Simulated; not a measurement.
# SrSn2Ag2, PBE: a self-consistent calculation at fixed positions

Program: an electronic-structure code (development build), plane waves with its own PAW datasets. The cell is strained, with displaced atoms. It was generated, and needn't be a real material.

## Input

Lengths are in Å, energies in eV and positions fractional. Keys for the starting density, mixing and convergence are left out.

```yaml
crystal:
  lattice:
    - [-0.027215, 4.728889, 0.007721]
    - [4.693297, -0.027215, -0.005833]
    - [2.340366, 2.34114, -5.979765]
  atoms:
    - { symbol: Sr, position: [0.002998, 0.005599, 0.984632] }
    - { symbol: Sn, position: [0.394532, 0.414547, 0.217402] }
    - { symbol: Sn, position: [0.614603, 0.625351, 0.764066] }
    - { symbol: Ag, position: [0.730544, 0.247582, 0.498243] }
    - { symbol: Ag, position: [0.226086, 0.752693, 0.495934] }
kpoints:
  mp_grid: { grid: [4, 4, 3], shift: [0.5, 0.0, 0.0] }
magnetization:
  spin_polarized: false
scf:
  occupations: { method: fermi_dirac, width: 0.032 }
  lower_state_search: "off"
hamiltonian:
  pseudopotentials: { kind: paw }
  xc: pbe
basis:
  ecutwfc: 420
```

## Result

- Free energy: -30775.3625 eV per cell, -6155.0725 eV per atom (its zero depends on the PAW datasets)
- Energy extrapolated to zero smearing: -30775.3583 eV per cell
- Valence electrons: 76
- k-points at the start of the run: 24
- Spin: not polarised

Electrons near each atom are the smooth valence density's integral over a sphere (radii in Å: Sr 1.40, Sn 1.40, Ag 1.40). The spheres may overlap, only waves up to 11 Å⁻¹ are summed, and the values aren't ionic charges.

| Atom | Electrons |
|---|---|
| Sr 1 | 7.98 |
| Sn 2 | 12.31 |
| Sn 3 | 12.33 |
| Ag 4 | 18.02 |
| Ag 5 | 18.03 |

Long-wave Fourier components of the smooth valence density, as its integral over the cell times exp(-iG·r), in electrons:

| h k l | d, Å | Re | Im |
|---|---|---|---|
| 0 0 1 | 5.981 | -22.7 | 0.34 |
| 1 0 0 | 4.402 | -9.34 | 0.40 |
| 1 0 1 | 4.393 | -9.86 | -0.06 |
| 0 1 1 | 4.372 | -9.02 | 1.42 |
| 0 1 0 | 4.365 | -9.52 | 1.85 |
| 1 -1 0 | 3.350 | -4.09 | -1.92 |
| 1 1 1 | 3.312 | -4.08 | -5.62 |
| 1 0 -1 | 3.053 | 13.0 | -1.30 |
| 1 0 2 | 3.043 | 14.4 | 1.73 |
| 0 1 2 | 3.042 | 14.1 | 0.65 |
| 0 1 -1 | 3.035 | 12.0 | -2.08 |
| 0 0 2 | 2.990 | 14.2 | -0.01 |
| 1 -1 -1 | 2.928 | 30.9 | 2.65 |
| 1 -1 1 | 2.918 | 31.6 | 4.76 |

This state isn't known to be the ground state.
